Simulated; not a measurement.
# Co2B6Mo2, RPBE: a self-consistent calculation at fixed positions

Program: an electronic-structure code (development build), plane waves with its own PAW datasets. The cell is a known structure type with other elements put in, at an estimated volume. It was generated, and needn't be a real material.

## Input

Lengths are in Å, energies in eV and positions fractional. Keys for the starting density, mixing and convergence are left out.

```yaml
crystal:
  lattice:
    - [3.097942, 0.0, 0.0]
    - [1.548971, -8.942251, 0.0]
    - [0.0, 0.0, -3.036798]
  atoms:
    - { symbol: Co, position: [0.205, 0.59, 0.75] }
    - { symbol: Co, position: [0.795, 0.41, 0.25] }
    - { symbol: B, position: [0.653, 0.694, 0.75] }
    - { symbol: B, position: [0.347, 0.306, 0.25] }
    - { symbol: Mo, position: [0.928, 0.144, 0.75] }
    - { symbol: Mo, position: [0.072, 0.856, 0.25] }
    - { symbol: B, position: [0.326, 0.348, 0.75] }
    - { symbol: B, position: [0.674, 0.652, 0.25] }
    - { symbol: B, position: [0.525, 0.95, 0.75] }
    - { symbol: B, position: [0.475, 0.05, 0.25] }
kpoints:
  mp_grid: { grid: [6, 2, 6], shift: [0.5, 0.5, 0.0] }
magnetization:
  spin_polarized: false
scf:
  occupations: { method: fermi_dirac }
  lower_state_search: "off"
hamiltonian:
  pseudopotentials: { kind: paw }
  xc: rpbe
basis:
  ecutwfc: 420
```

## Result

- Free energy: -21130.7995 eV per cell, -2113.0800 eV per atom (its zero depends on the PAW datasets)
- Energy extrapolated to zero smearing: -21130.7237 eV per cell
- Valence electrons: 80
- k-points at the start of the run: 24
- Spin: not polarised

Electrons near each atom are the smooth valence density's integral over a sphere (radii in Å: Co 1.39, B 1.15, Mo 1.40). The spheres may overlap, only waves up to 11 Å⁻¹ are summed, and the values aren't ionic charges.

| Atom | Electrons |
|---|---|
| Co 1 | 17.75 |
| Co 2 | 17.75 |
| B 3 | 4.08 |
| B 4 | 4.08 |
| Mo 5 | 13.05 |
| Mo 6 | 13.05 |
| B 7 | 3.63 |
| B 8 | 3.63 |
| B 9 | 3.42 |
| B 10 | 3.42 |

Long-wave Fourier components of the smooth valence density, as its integral over the cell times exp(-iG·r), in electrons:

| h k l | d, Å | Re | Im |
|---|---|---|---|
| 0 1 0 | 8.942 | -11.4 | 0.00 |
| 0 2 0 | 4.471 | 6.34 | 0.00 |
| 1 0 0 | 3.053 | 15.5 | 0.00 |
| 1 1 0 | 3.053 | 15.5 | 0.00 |
| 0 3 0 | 2.981 | -3.81 | 0.00 |
| 0 1 1 | 2.876 | -2.83 | 0.00 |
| 0 1 -1 | 2.876 | 2.83 | 0.00 |
| 1 2 0 | 2.749 | -12.4 | 0.00 |
| 1 -1 0 | 2.749 | -12.4 | 0.00 |
| 0 2 1 | 2.512 | 31.0 | 0.00 |
| 0 2 -1 | 2.512 | -31.0 | 0.00 |
| 1 3 0 | 2.342 | 11.6 | 0.00 |
| 1 -2 0 | 2.342 | 11.6 | 0.00 |
| 0 4 0 | 2.236 | -23.5 | 0.00 |

This state isn't known to be the ground state.
